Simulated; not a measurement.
# FeF6Cr2Hf, r2SCAN: a self-consistent calculation at fixed positions

Program: an electronic-structure code (development build), plane waves with its own PAW datasets. The cell is a known structure type with other elements put in, then strained and with its atoms displaced. It was generated, and needn't be a real material.

## Input

Lengths are in Å, energies in eV and positions fractional. Keys for the starting density, mixing and convergence are left out.

```yaml
crystal:
  lattice:
    - [0.058197, 3.624067, 3.660574]
    - [3.55039, 0.006162, 3.712609]
    - [3.550777, 3.676488, 0.005776]
  atoms:
    - { symbol: Fe, position: [0.969359, 0.998642, 0.005265] }
    - { symbol: F, position: [0.760742, 0.247216, 0.213872] }
    - { symbol: F, position: [0.202413, 0.74662, 0.244796] }
    - { symbol: F, position: [0.218231, 0.7768, 0.82726] }
    - { symbol: F, position: [0.767013, 0.209222, 0.792236] }
    - { symbol: F, position: [0.263607, 0.238286, 0.765733] }
    - { symbol: F, position: [0.746657, 0.81174, 0.235807] }
    - { symbol: Cr, position: [0.206638, 0.262954, 0.267644] }
    - { symbol: Cr, position: [0.774284, 0.743566, 0.747018] }
    - { symbol: Hf, position: [0.523575, 0.472735, 0.497141] }
kpoints:
  mp_grid: { grid: [5, 4, 4], shift: [0.5, 0.0, 0.0] }
magnetization:
  spin_polarized: false
scf:
  occupations: { method: gaussian, width: 0.0796 }
  lower_state_search: "off"
hamiltonian:
  pseudopotentials: { kind: paw }
  xc: r2scan
basis:
  ecutwfc: 500
```

## Result

- Free energy: -31821.1348 eV per cell, -3182.1135 eV per atom (its zero depends on the PAW datasets)
- Energy extrapolated to zero smearing: -31821.1245 eV per cell
- Valence electrons: 112
- k-points at the start of the run: 42
- Spin: not polarised

Electrons near each atom are the smooth valence density's integral over a sphere (radii in Å: Fe 1.40, F 0.96, Cr 1.40, Hf 1.40). The spheres may overlap, only waves up to 11 Å⁻¹ are summed, and the values aren't ionic charges.

| Atom | Electrons |
|---|---|
| Fe 1 | 23.67 |
| F 2 | 7.12 |
| F 3 | 6.92 |
| F 4 | 7.34 |
| F 5 | 7.17 |
| F 6 | 6.93 |
| F 7 | 7.13 |
| Cr 8 | 13.15 |
| Cr 9 | 13.11 |
| Hf 10 | 25.29 |

Long-wave Fourier components of the smooth valence density, as its integral over the cell times exp(-iG·r), in electrons:

| h k l | d, Å | Re | Im |
|---|---|---|---|
| 1 1 1 | 4.203 | -2.10 | 1.02 |
| 0 0 1 | 4.192 | -1.83 | -1.53 |
| 0 1 0 | 4.191 | -3.22 | -3.65 |
| 1 0 0 | 4.112 | 0.85 | 6.28 |
| 1 1 0 | 3.683 | 22.7 | 6.83 |
| 1 0 1 | 3.647 | 22.7 | -1.83 |
| 0 1 1 | 3.521 | 23.2 | 5.28 |
| 0 1 -1 | 2.608 | 34.4 | 2.89 |
| 2 1 1 | 2.575 | 32.8 | 2.59 |
| 1 2 1 | 2.566 | 34.4 | 12.3 |
| 1 1 2 | 2.554 | 36.0 | 1.51 |
| 1 0 -1 | 2.525 | 32.5 | 2.14 |
| 1 -1 0 | 2.512 | 31.2 | -1.44 |
| 1 2 0 | 2.224 | -8.14 | 0.76 |

This state isn't known to be the ground state.
